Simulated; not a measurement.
# NiLu, PBE +U: a self-consistent calculation at fixed positions

Program: an electronic-structure code (development build), plane waves with its own PAW datasets. The cell is a known structure type with other elements put in, at an estimated volume. It was generated, and needn't be a real material.

## Input

Lengths are in Å, energies in eV and positions fractional. Keys for the starting density, mixing and convergence are left out.

```yaml
crystal:
  lattice:
    - [3.209554, 0.0, 0.0]
    - [0.0, 3.209554, 0.0]
    - [0.0, 0.0, 3.209554]
  atoms:
    - { symbol: Ni, position: [0.0, 0.0, 0.0] }
    - { symbol: Lu, position: [0.5, 0.5, 0.5] }
kpoints:
  mp_grid: { grid: [6, 6, 6], shift: [0.5, 0.5, 0.5] }
magnetization:
  spin_polarized: false
scf:
  occupations: { method: fermi_dirac }
  lower_state_search: "off"
hamiltonian:
  pseudopotentials: { kind: paw }
  xc: pbe
  hubbard:
    projectors: all-electron-ortho-atomic
    sites: [{ species: Lu, l: f, u_eff: 3.58 }]
basis:
  ecutwfc: 420
```

## Result

- Free energy: -20572.9096 eV per cell, -10286.4548 eV per atom (its zero depends on the PAW datasets)
- Energy extrapolated to zero smearing: -20572.8731 eV per cell
- Valence electrons: 43
- k-points at the start of the run: 10
- Spin: not polarised

Electrons near each atom are the smooth valence density's integral over a sphere (radii in Å: Ni 1.38, Lu 1.40). The spheres may overlap, only waves up to 11 Å⁻¹ are summed, and the values aren't ionic charges.

| Atom | Electrons |
|---|---|
| Ni 1 | 17.73 |
| Lu 2 | 23.12 |

Eigenvalues of the Hubbard occupation matrices (for one spin):

- Lu 2 4f: 1.00 1.00 1.00 1.00 1.00 1.00 1.00

Long-wave Fourier components of the smooth valence density, as the integral over the cell of the density times exp(-iG·r), in electrons:

| h k l | d, Å | Re | Im |
|---|---|---|---|
| 0 0 1 | 3.210 | -3.78 | 0.00 |
| 0 1 0 | 3.210 | -3.78 | 0.00 |
| 1 0 0 | 3.210 | -3.78 | 0.00 |
| 0 1 1 | 2.269 | 25.6 | 0.00 |
| 0 1 -1 | 2.269 | 25.6 | 0.00 |
| 1 0 1 | 2.269 | 25.6 | 0.00 |
| 1 0 -1 | 2.269 | 25.6 | 0.00 |
| 1 1 0 | 2.269 | 25.6 | 0.00 |
| 1 -1 0 | 2.269 | 25.6 | 0.00 |
| 1 1 1 | 1.853 | -1.86 | 0.00 |
| 1 1 -1 | 1.853 | -1.86 | 0.00 |
| 1 -1 1 | 1.853 | -1.86 | 0.00 |
| 1 -1 -1 | 1.853 | -1.86 | 0.00 |
| 0 0 2 | 1.605 | 18.0 | 0.00 |

This state isn't known to be the ground state. Spin polarisation was switched off, and a magnetic state may lie much lower.
